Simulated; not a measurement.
# ONa2, HSE06: a self-consistent calculation at fixed positions

Program: an electronic-structure code (development build), plane waves with its own PAW datasets. The cell is strained, with displaced atoms. It was generated, and needn't be a real material.

## Input

Lengths are in Å, energies in eV and positions fractional. Keys for the starting density, mixing and convergence are left out.

```yaml
crystal:
  lattice:
    - [-0.008381, 2.731327, 2.69843]
    - [2.746392, -0.003033, 2.693081]
    - [2.744556, 2.724142, -0.001196]
  atoms:
    - { symbol: O, position: [0.998141, 0.958822, 0.029408] }
    - { symbol: Na, position: [0.268035, 0.235964, 0.316666] }
    - { symbol: Na, position: [0.813679, 0.748779, 0.735894] }
kpoints:
  mp_grid: { grid: [3, 3, 3], shift: [0, 0, 0] }
magnetization:
  spin_polarized: false
scf:
  occupations: { method: fermi_dirac }
hamiltonian:
  pseudopotentials: { kind: paw }
  xc: hse06
basis:
  ecutwfc: 420
```

## Result

The hybrid ran on the mesh above. Its free energy and density were then corrected to a 6×6×6 mesh, by adding the change that a PBE run showed between the two meshes.

- Free energy: -3541.1798 eV per cell, -1180.3933 eV per atom (its zero depends on the PAW datasets)
- Valence electrons: 24
- k-points at the start of the run: 14
- Spin: not polarised

Electrons near each atom are the smooth valence density's integral over a sphere (radii in Å: O 0.95, Na 1.40). The spheres may overlap, only waves up to 11 Å⁻¹ are summed, and the values aren't ionic charges.

| Atom | Electrons |
|---|---|
| O 1 | 5.65 |
| Na 2 | 8.54 |
| Na 3 | 8.57 |

Long-wave Fourier components of the smooth valence density, as the integral over the cell of the density times exp(-iG·r), in electrons:

| h k l | d, Å | Re | Im |
|---|---|---|---|
| 1 0 0 | 3.154 | 6.76 | -0.43 |
| 0 1 0 | 3.146 | 5.25 | 1.28 |
| 0 0 1 | 3.143 | 1.43 | -0.34 |
| 1 1 1 | 3.142 | 5.74 | 0.08 |
| 0 1 1 | 2.750 | -8.18 | 1.79 |
| 1 0 1 | 2.729 | -7.40 | 4.48 |
| 1 1 0 | 2.696 | -8.19 | 3.73 |
| 1 -1 0 | 1.941 | 12.6 | -3.80 |
| 1 1 2 | 1.933 | 11.2 | -5.33 |
| 1 0 -1 | 1.927 | 12.3 | -0.33 |
| 1 2 1 | 1.923 | 12.4 | -2.37 |
| 2 1 1 | 1.920 | 11.1 | -5.81 |
| 0 1 -1 | 1.917 | 12.2 | 3.28 |
| 1 -1 -1 | 1.657 | -1.01 | 0.31 |

This state isn't known to be the ground state.
